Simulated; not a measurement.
# Sb4Zr4Pd4, r2SCAN: a self-consistent calculation at fixed positions

Program: an electronic-structure code (development build), plane waves with its own PAW datasets. The cell is strained, with displaced atoms. It was generated, and needn't be a real material.

## Input

Lengths are in Å, energies in eV and positions fractional. Keys for the starting density, mixing and convergence are left out.

```yaml
crystal:
  lattice:
    - [6.797325, -0.015418, 0.057378]
    - [-0.009704, 4.304314, -0.03458]
    - [0.06627, -0.063452, 7.86488]
  atoms:
    - { symbol: Sb, position: [0.257675, 0.215488, 0.140052] }
    - { symbol: Sb, position: [0.22404, 0.756155, 0.640424] }
    - { symbol: Sb, position: [0.744194, 0.25489, 0.378584] }
    - { symbol: Sb, position: [0.750865, 0.751312, 0.901123] }
    - { symbol: Zr, position: [0.52397, 0.231711, 0.688043] }
    - { symbol: Zr, position: [0.975055, 0.71981, 0.20225] }
    - { symbol: Zr, position: [0.021818, 0.266968, 0.806398] }
    - { symbol: Zr, position: [0.483736, 0.730341, 0.274974] }
    - { symbol: Pd, position: [0.661496, 0.240416, 0.071759] }
    - { symbol: Pd, position: [0.825233, 0.703795, 0.559852] }
    - { symbol: Pd, position: [0.145414, 0.25367, 0.422179] }
    - { symbol: Pd, position: [0.363015, 0.697927, 0.922641] }
kpoints:
  mp_grid: { grid: [3, 4, 3], shift: [0.0, 0.0, 0.5] }
magnetization:
  spin_polarized: false
scf:
  occupations: { method: fermi_dirac }
  lower_state_search: "off"
hamiltonian:
  pseudopotentials: { kind: paw }
  xc: r2scan
basis:
  ecutwfc: 500
```

## Result

- Free energy: -70727.2856 eV per cell, -5893.9405 eV per atom (its zero depends on the PAW datasets)
- Energy extrapolated to zero smearing: -70727.1956 eV per cell
- Valence electrons: 180
- k-points at the start of the run: 19
- Spin: not polarised

Electrons near each atom are the smooth valence density's integral over a sphere (radii in Å: Sb 1.40, Zr 1.40, Pd 1.40). The spheres may overlap, only waves up to 11 Å⁻¹ are summed, and the values aren't ionic charges.

| Atom | Electrons |
|---|---|
| Sb 1 | 13.57 |
| Sb 2 | 13.47 |
| Sb 3 | 13.59 |
| Sb 4 | 13.48 |
| Zr 5 | 9.94 |
| Zr 6 | 10.04 |
| Zr 7 | 10.01 |
| Zr 8 | 10.05 |
| Pd 9 | 17.67 |
| Pd 10 | 17.54 |
| Pd 11 | 17.60 |
| Pd 12 | 17.59 |

Long-wave Fourier components of the smooth valence density, as its integral over the cell times exp(-iG·r), in electrons:

| h k l | d, Å | Re | Im |
|---|---|---|---|
| 0 0 1 | 7.863 | 1.91 | -3.53 |
| 1 0 0 | 6.797 | -0.81 | 3.97 |
| 1 0 1 | 5.185 | -19.6 | -0.13 |
| 1 0 -1 | 5.100 | -23.5 | 0.23 |
| 0 1 0 | 4.304 | -8.19 | -1.17 |
| 0 0 2 | 3.932 | 9.18 | 0.03 |
| 0 1 -1 | 3.801 | 25.9 | 5.80 |
| 0 1 1 | 3.750 | -23.0 | 0.65 |
| 1 -1 0 | 3.643 | -0.40 | -0.85 |
| 1 1 0 | 3.629 | -2.89 | -3.08 |
| 1 0 2 | 3.428 | -3.24 | 13.8 |
| 2 0 0 | 3.398 | -31.2 | -3.98 |
| 1 0 -2 | 3.379 | 3.31 | 8.31 |
| 1 -1 1 | 3.334 | -7.17 | 4.16 |

This state isn't known to be the ground state.
